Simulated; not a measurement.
# Rh6Pa2, r2SCAN: a self-consistent calculation at fixed positions

Program: an electronic-structure code (development build), plane waves with its own PAW datasets. The cell is disordered. It was generated, and needn't be a real material.

## Input

Lengths are in Å, energies in eV and positions fractional. Keys for the starting density, mixing and convergence are left out.

```yaml
crystal:
  lattice:
    - [5.442502, 1.14, 0.645591]
    - [-0.570507, 5.372104, 0.461188]
    - [0.029686, -0.404197, 4.873261]
  atoms:
    - { symbol: Rh, position: [0.125911, 0.036459, 0.072275] }
    - { symbol: Rh, position: [0.083514, 0.281214, 0.506798] }
    - { symbol: Rh, position: [0.71608, 0.38712, 0.271922] }
    - { symbol: Rh, position: [0.324988, 0.7803, 0.674234] }
    - { symbol: Rh, position: [0.040233, 0.549301, 0.965871] }
    - { symbol: Rh, position: [0.887115, 0.920277, 0.697342] }
    - { symbol: Pa, position: [0.643425, 0.8949, 0.225781] }
    - { symbol: Pa, position: [0.491787, 0.288517, 0.792605] }
kpoints:
  mp_grid: { grid: [3, 4, 4], shift: [0.5, 0.0, 0.0] }
magnetization:
  spin_polarized: false
scf:
  occupations: { method: gaussian, width: 0.1259 }
  lower_state_search: "off"
hamiltonian:
  pseudopotentials: { kind: paw }
  xc: r2scan
basis:
  ecutwfc: 500
```

## Result

- Free energy: -65807.6777 eV per cell, -8225.9597 eV per atom (its zero depends on the PAW datasets)
- Energy extrapolated to zero smearing: -65807.6420 eV per cell
- Valence electrons: 128
- k-points at the start of the run: 26
- Spin: not polarised

Electrons near each atom are the smooth valence density's integral over a sphere (radii in Å: Rh 1.40, Pa 1.40). The spheres may overlap, only waves up to 11 Å⁻¹ are summed, and the values aren't ionic charges.

| Atom | Electrons |
|---|---|
| Rh 1 | 16.54 |
| Rh 2 | 16.41 |
| Rh 3 | 16.65 |
| Rh 4 | 16.53 |
| Rh 5 | 16.53 |
| Rh 6 | 16.67 |
| Pa 7 | 9.88 |
| Pa 8 | 9.88 |

Long-wave Fourier components of the smooth valence density, as its integral over the cell times exp(-iG·r), in electrons:

| h k l | d, Å | Re | Im |
|---|---|---|---|
| 1 0 0 | 5.534 | 23.5 | -3.84 |
| 0 1 0 | 5.389 | 7.00 | -4.65 |
| 0 0 1 | 4.863 | 2.93 | 9.14 |
| 1 1 0 | 4.092 | 6.88 | -8.88 |
| 1 0 1 | 3.858 | 23.6 | 0.11 |
| 1 -1 0 | 3.665 | -1.80 | -0.16 |
| 0 1 -1 | 3.627 | 14.9 | -1.57 |
| 0 1 1 | 3.594 | -17.3 | 13.2 |
| 1 0 -1 | 3.478 | -9.35 | -6.63 |
| 1 1 1 | 3.245 | -23.3 | 11.8 |
| 1 -1 1 | 3.039 | -11.6 | -16.2 |
| 1 1 -1 | 3.028 | 14.8 | 4.36 |
| 1 -1 -1 | 2.826 | 5.01 | -17.1 |
| 2 0 0 | 2.767 | 2.98 | -13.0 |

This state isn't known to be the ground state.
